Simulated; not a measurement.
# O2Pa2Br6, a composed functional: a self-consistent calculation at fixed positions

Program: an electronic-structure code (development build), plane waves with its own PAW datasets. The cell is strained, with displaced atoms. It was generated, and needn't be a real material.

## Input

Lengths are in Å, energies in eV and positions fractional. Keys for the starting density, mixing and convergence are left out.

```yaml
crystal:
  lattice:
    - [-0.002453, 3.822653, 0.004562]
    - [8.420119, -1.916684, -0.051296]
    - [3.780633, -0.012449, -8.510865]
  atoms:
    - { symbol: O, position: [0.754828, 0.459821, 0.580394] }
    - { symbol: O, position: [0.293724, 0.542956, 0.413763] }
    - { symbol: Pa, position: [0.197305, 0.38935, 0.683973] }
    - { symbol: Pa, position: [0.809553, 0.609798, 0.307881] }
    - { symbol: Br, position: [0.315286, 0.659302, 0.75683] }
    - { symbol: Br, position: [0.685372, 0.341178, 0.260959] }
    - { symbol: Br, position: [0.628946, 0.233379, 0.939365] }
    - { symbol: Br, position: [0.385455, 0.76988, 0.060315] }
    - { symbol: Br, position: [0.049537, 0.105445, 0.642446] }
    - { symbol: Br, position: [0.934878, 0.897541, 0.355379] }
kpoints:
  mp_grid: { grid: [5, 3, 2], shift: [0.0, 0.0, 0.0] }
magnetization:
  spin_polarized: false
scf:
  occupations: { method: cold, width: 0.0466 }
  lower_state_search: "off"
hamiltonian:
  pseudopotentials: { kind: paw }
  xc: { exchange: r2scan, correlation: pbe }
basis:
  ecutwfc: 500
```

## Result

- Free energy: -45219.7207 eV per cell, -4521.9721 eV per atom (its zero depends on the PAW datasets)
- Energy extrapolated to zero smearing: -45219.7207 eV per cell
- Valence electrons: 80
- k-points at the start of the run: 16
- Spin: not polarised

Electrons near each atom are the smooth valence density's integral over a sphere (radii in Å: O 0.95, Pa 1.40, Br 1.40). The spheres may overlap, only waves up to 11 Å⁻¹ are summed, and the values aren't ionic charges.

| Atom | Electrons |
|---|---|
| O 1 | 5.91 |
| O 2 | 5.91 |
| Pa 3 | 9.89 |
| Pa 4 | 9.94 |
| Br 5 | 6.17 |
| Br 6 | 6.26 |
| Br 7 | 6.16 |
| Br 8 | 6.17 |
| Br 9 | 6.20 |
| Br 10 | 6.16 |

Long-wave Fourier components of the smooth valence density, as its integral over the cell times exp(-iG·r), in electrons:

| h k l | d, Å | Re | Im |
|---|---|---|---|
| 0 0 1 | 8.489 | -14.8 | -0.41 |
| 0 1 0 | 7.674 | -23.1 | 0.00 |
| 0 1 1 | 7.406 | 25.1 | 1.11 |
| 0 1 -1 | 4.795 | -1.19 | 0.54 |
| 0 1 2 | 4.601 | -0.66 | -0.91 |
| 0 0 2 | 4.244 | -9.84 | 0.68 |
| 0 2 1 | 4.205 | -18.1 | -0.94 |
| 0 2 0 | 3.837 | 2.07 | -0.01 |
| 1 -1 0 | 3.709 | -0.10 | 0.75 |
| 1 0 0 | 3.709 | 1.73 | 0.72 |
| 0 2 2 | 3.703 | 6.41 | 0.42 |
| 1 -1 -1 | 3.534 | 1.66 | 0.65 |
| 1 0 1 | 3.527 | 2.65 | 0.34 |
| 1 0 -1 | 3.284 | -19.6 | -0.94 |

This state isn't known to be the ground state.
